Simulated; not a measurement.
# Au4In2Lu2, HSE06: a self-consistent calculation at fixed positions

Program: an electronic-structure code (development build), plane waves with its own PAW datasets. The cell is strained, with displaced atoms. It was generated, and needn't be a real material.

## Input

Lengths are in Å, energies in eV and positions fractional. Keys for the starting density, mixing and convergence are left out.

```yaml
crystal:
  lattice:
    - [-3.458783, 6.918789, 3.446337]
    - [3.453424, -0.015005, 3.470988]
    - [3.449816, 3.460609, -0.011396]
  atoms:
    - { symbol: Au, position: [0.140483, 0.320256, 0.26409] }
    - { symbol: Au, position: [0.598596, 0.920503, 0.237908] }
    - { symbol: Au, position: [0.396411, 0.108215, 0.737392] }
    - { symbol: Au, position: [0.881241, 0.621079, 0.744304] }
    - { symbol: In, position: [0.00229, 0.991768, 0.008647] }
    - { symbol: In, position: [0.506622, 0.533762, 0.984552] }
    - { symbol: Lu, position: [0.25629, 0.763454, 0.463529] }
    - { symbol: Lu, position: [0.756589, 0.247186, 0.508059] }
kpoints:
  mp_grid: { grid: [1, 3, 3], shift: [0, 0, 0] }
magnetization:
  spin_polarized: false
scf:
  occupations: { method: fermi_dirac }
hamiltonian:
  pseudopotentials: { kind: paw }
  xc: hse06
basis:
  ecutwfc: 420
```

## Result

The hybrid ran on the mesh above. Its free energy and density were then corrected to a 3×4×5 mesh, by adding the change that a PBE run showed between the two meshes.

- Free energy: -93282.0848 eV per cell, -11660.2606 eV per atom (its zero depends on the PAW datasets)
- Valence electrons: 152
- k-points at the start of the run: 5
- Spin: not polarised

Electrons near each atom are the smooth valence density's integral over a sphere (radii in Å: Au 1.40, In 1.40, Lu 1.40). The spheres may overlap, only waves up to 11 Å⁻¹ are summed, and the values aren't ionic charges.

| Atom | Electrons |
|---|---|
| Au 1 | 17.94 |
| Au 2 | 17.96 |
| Au 3 | 17.94 |
| Au 4 | 17.92 |
| In 5 | 11.43 |
| In 6 | 11.50 |
| Lu 7 | 22.90 |
| Lu 8 | 22.80 |

Long-wave Fourier components of the smooth valence density, as its integral over the cell times exp(-iG·r), in electrons:

| h k l | d, Å | Re | Im |
|---|---|---|---|
| 1 0 0 | 7.982 | -4.17 | -1.78 |
| 0 1 0 | 4.192 | 9.68 | -2.89 |
| 1 0 1 | 4.183 | -10.8 | 2.33 |
| 0 1 1 | 4.163 | -2.49 | -2.53 |
| 1 -1 0 | 4.010 | -25.4 | -1.16 |
| 0 0 1 | 4.004 | -22.1 | -3.05 |
| 2 0 0 | 3.991 | -13.8 | 2.65 |
| 1 1 1 | 3.987 | -21.3 | -2.39 |
| 1 1 0 | 3.470 | 1.36 | -5.65 |
| 2 0 1 | 3.464 | 2.77 | 1.24 |
| 1 -1 -1 | 3.453 | 3.47 | 2.14 |
| 2 -1 0 | 3.180 | 10.9 | -9.01 |
| 1 0 -1 | 3.179 | 7.26 | 1.00 |
| 2 1 1 | 3.170 | -1.82 | 1.49 |

This state isn't known to be the ground state.
